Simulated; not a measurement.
# NiN2, PBE0: a self-consistent calculation at fixed positions

Program: an electronic-structure code (development build), plane waves with its own PAW datasets. The cell is a known structure type with other elements put in, at an estimated volume. It was generated, and needn't be a real material.

## Input

Lengths are in Å, energies in eV and positions fractional. Keys for the starting density, mixing and convergence are left out.

```yaml
crystal:
  lattice:
    - [1.289674, 2.233779, 0.0]
    - [-1.289674, 2.233779, 0.0]
    - [0.0, 0.0, 4.309555]
  atoms:
    - { symbol: Ni, position: [0.0, 0.0, 0.0] }
    - { symbol: "N", position: [0.33333, 0.33334, 0.25] }
    - { symbol: "N", position: [0.66667, 0.66666, 0.75] }
kpoints:
  mp_grid: { grid: [5, 5, 3], shift: [0, 0, 0] }
magnetization:
  spin_polarized: false
scf:
  occupations: { method: gaussian, width: 0.187 }
hamiltonian:
  pseudopotentials: { kind: paw }
  xc: pbe0
basis:
  ecutwfc: 420
```

## Result

The hybrid ran on the mesh above. Its free energy and density were then corrected to a 8×8×4 mesh, by adding the change that a PBE run showed between the two meshes.

- Free energy: -6599.2391 eV per cell, -2199.7464 eV per atom (its zero depends on the PAW datasets)
- Valence electrons: 28
- k-points at the start of the run: 12
- Spin: not polarised

Electrons near each atom are the smooth valence density's integral over a sphere (radii in Å: Ni 1.38, N 1.02). The spheres may overlap, only waves up to 11 Å⁻¹ are summed, and the values aren't ionic charges.

| Atom | Electrons |
|---|---|
| Ni 1 | 19.95 |
| N 2 | 4.76 |
| N 3 | 4.76 |

Long-wave Fourier components of the smooth valence density, as its integral over the cell times exp(-iG·r), in electrons:

| h k l | d, Å | Re | Im |
|---|---|---|---|
| 0 0 1 | 4.310 | 15.3 | 0.00 |
| 0 1 0 | 2.234 | 8.98 | 0.00 |
| 1 0 0 | 2.234 | 8.98 | 0.00 |
| 1 1 0 | 2.234 | 8.98 | 0.00 |
| 0 0 2 | 2.155 | 6.63 | 0.00 |
| 0 1 1 | 1.983 | 6.96 | 0.00 |
| 0 1 -1 | 1.983 | 13.7 | 0.00 |
| 1 0 1 | 1.983 | 6.96 | 0.00 |
| 1 0 -1 | 1.983 | 13.7 | 0.00 |
| 1 1 1 | 1.983 | 13.7 | 0.00 |
| 1 1 -1 | 1.983 | 6.96 | 0.00 |
| 0 1 2 | 1.551 | 9.19 | 0.00 |
| 0 1 -2 | 1.551 | 9.19 | 0.00 |
| 1 0 2 | 1.551 | 9.19 | 0.00 |

This state isn't known to be the ground state.
